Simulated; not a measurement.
# KNdS2, PBE +U: a self-consistent calculation at fixed positions

Program: an electronic-structure code (development build), plane waves with its own PAW datasets. The cell is strained, with displaced atoms. It was generated, and needn't be a real material.

## Input

Lengths are in Å, energies in eV and positions fractional. Keys for the starting density, mixing and convergence are left out.

```yaml
crystal:
  lattice:
    - [4.215626, 0.024659, 0.029275]
    - [-2.086458, 3.621593, 0.01944]
    - [-2.049355, 1.267984, 7.454276]
  atoms:
    - { symbol: K, position: [0.98877, 0.991773, 0.99391] }
    - { symbol: Nd, position: [0.503895, 0.50861, 0.498769] }
    - { symbol: S, position: [0.241106, 0.761354, 0.711694] }
    - { symbol: S, position: [0.756786, 0.21993, 0.29963] }
kpoints:
  mp_grid: { grid: [5, 5, 3], shift: [0.5, 0.5, 0.5] }
magnetization:
  spin_polarized: true
scf:
  occupations: { method: fermi_dirac }
hamiltonian:
  pseudopotentials: { kind: paw }
  xc: pbe
  hubbard:
    projectors: all-electron-atomic
    sites: [{ species: Nd, l: f, u_eff: 2.9 }]
basis:
  ecutwfc: 420
```

## Result

- Free energy: -10679.7737 eV per cell, -2669.9434 eV per atom (its zero depends on the PAW datasets)
- Energy extrapolated to zero smearing: -10679.7736 eV per cell
- Valence electrons: 35
- k-points at the start of the run: 38
- Spin: collinear
- Total spin moment of the cell: about 3.0 μB

Electrons near each atom are the smooth valence density's integral over a sphere (radii in Å: K 1.40, Nd 1.40, S 1.32). The spheres may overlap, only waves up to 11 Å⁻¹ are summed, and the values aren't ionic charges. The spin moments are the program's own, from other spheres that don't overlap.

| Atom | Electrons | Spin moment, μB |
|---|---|---|
| K 1 | 7.84 | 0.00 |
| Nd 2 | 11.40 | 3.00 |
| S 3 | 5.34 | -0.04 |
| S 4 | 5.36 | -0.04 |

Eigenvalues of the Hubbard occupation matrices (spin up; spin down):

- Nd 2 4f: 0.00 0.04 0.04 0.07 1.00 1.00 1.00; 0.00 0.01 0.01 0.01 0.02 0.03 0.03

Long-wave Fourier components of the smooth valence density, as its integral over the cell times exp(-iG·r), in electrons:

| h k l | d, Å | Re | Im |
|---|---|---|---|
| 0 0 1 | 7.456 | -7.01 | 0.33 |
| 0 0 2 | 3.728 | 7.89 | 1.03 |
| 1 0 0 | 3.629 | -1.74 | 0.61 |
| 1 -1 -1 | 3.580 | -1.34 | -0.30 |
| 0 1 0 | 3.576 | -1.09 | 0.79 |
| 0 1 1 | 3.474 | 6.64 | -0.01 |
| 1 0 -1 | 3.461 | 6.77 | -0.34 |
| 1 -1 0 | 3.454 | 6.70 | 0.68 |
| 1 0 1 | 3.095 | 17.4 | 0.29 |
| 1 -1 -2 | 3.040 | 16.9 | -0.10 |
| 0 1 -1 | 3.021 | 16.6 | 0.15 |
| 0 1 2 | 2.846 | 0.69 | 0.83 |
| 1 -1 1 | 2.821 | 0.85 | -0.15 |
| 1 0 -2 | 2.806 | 1.06 | 0.40 |

This state isn't known to be the ground state. An open f shell has many self-consistent states, and a run often ends in a higher one.
